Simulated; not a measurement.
# Ca4C6Li2H2, BLYP: a self-consistent calculation at fixed positions

Program: an electronic-structure code (development build), plane waves with its own PAW datasets. The cell is a slab in vacuum. It was generated, and needn't be a real material.

## Input

Lengths are in Å, energies in eV and positions fractional. Keys for the starting density, mixing and convergence are left out.

```yaml
crystal:
  lattice:
    - [7.91925, 0.0, 0.0]
    - [1.792161, 7.687526, 0.0]
    - [0.0, 0.0, 10.424899]
  atoms:
    - { symbol: Ca, position: [0.635065, 0.146228, 0.060022] }
    - { symbol: Ca, position: [0.044917, 0.146928, 0.259395] }
    - { symbol: Ca, position: [0.228205, 0.725722, 0.159126] }
    - { symbol: Ca, position: [0.651382, 0.521502, 0.257493] }
    - { symbol: C, position: [0.00982, 0.509401, 0.182707] }
    - { symbol: C, position: [0.563381, 0.788369, 0.127555] }
    - { symbol: C, position: [0.835069, 0.344765, 0.030609] }
    - { symbol: C, position: [0.287616, 0.057614, 0.122262] }
    - { symbol: C, position: [0.430347, 0.926134, 0.108408] }
    - { symbol: C, position: [0.923324, 0.422086, 0.097307] }
    - { symbol: Li, position: [0.834655, 0.828833, 0.248403] }
    - { symbol: Li, position: [0.336205, 0.327798, 0.250042] }
    - { symbol: H, position: [0.936979, 0.926781, 0.116782] }
    - { symbol: H, position: [0.423277, 0.424343, 0.114656] }
kpoints:
  mp_grid: { grid: [3, 3, 1], shift: [0.5, 0.0, 0.0] }
magnetization:
  spin_polarized: false
scf:
  occupations: { method: fermi_dirac }
  lower_state_search: "off"
hamiltonian:
  pseudopotentials: { kind: paw }
  xc: blyp
basis:
  ecutwfc: 420
```

## Result

- Free energy: -9238.3627 eV per cell, -659.8831 eV per atom (its zero depends on the PAW datasets)
- Energy extrapolated to zero smearing: -9238.2181 eV per cell
- Valence electrons: 72
- k-points at the start of the run: 5
- Spin: not polarised

Electrons near each atom are the smooth valence density's integral over a sphere (radii in Å: Ca 1.40, C 1.06, Li 1.40, H 0.66). The spheres may overlap, only waves up to 11 Å⁻¹ are summed, and the values aren't ionic charges.

| Atom | Electrons |
|---|---|
| Ca 1 | 8.36 |
| Ca 2 | 8.46 |
| Ca 3 | 8.39 |
| Ca 4 | 8.43 |
| C 5 | 3.84 |
| C 6 | 3.98 |
| C 7 | 4.19 |
| C 8 | 3.97 |
| C 9 | 4.55 |
| C 10 | 4.68 |
| Li 11 | 2.55 |
| Li 12 | 2.58 |
| H 13 | 0.62 |
| H 14 | 0.63 |

Long-wave Fourier components of the smooth valence density, as its integral over the cell times exp(-iG·r), in electrons:

| h k l | d, Å | Re | Im |
|---|---|---|---|
| 0 0 1 | 10.425 | 31.6 | -51.1 |
| 1 0 0 | 7.712 | 0.20 | 3.59 |
| 0 1 0 | 7.688 | -1.01 | -4.92 |
| 1 0 1 | 6.200 | -5.35 | 0.25 |
| 1 0 -1 | 6.200 | -2.85 | 5.23 |
| 1 1 0 | 6.193 | 4.44 | -13.4 |
| 0 1 1 | 6.187 | 3.67 | 0.04 |
| 0 1 -1 | 6.187 | 3.20 | -5.70 |
| 1 1 1 | 5.324 | -11.6 | -4.83 |
| 1 1 -1 | 5.324 | 11.8 | 2.01 |
| 0 0 2 | 5.212 | -15.0 | -30.5 |
| 1 -1 0 | 4.915 | -9.43 | -1.78 |
| 1 -1 1 | 4.446 | -19.2 | -1.72 |
| 1 -1 -1 | 4.446 | -16.8 | 0.35 |

This state isn't known to be the ground state.
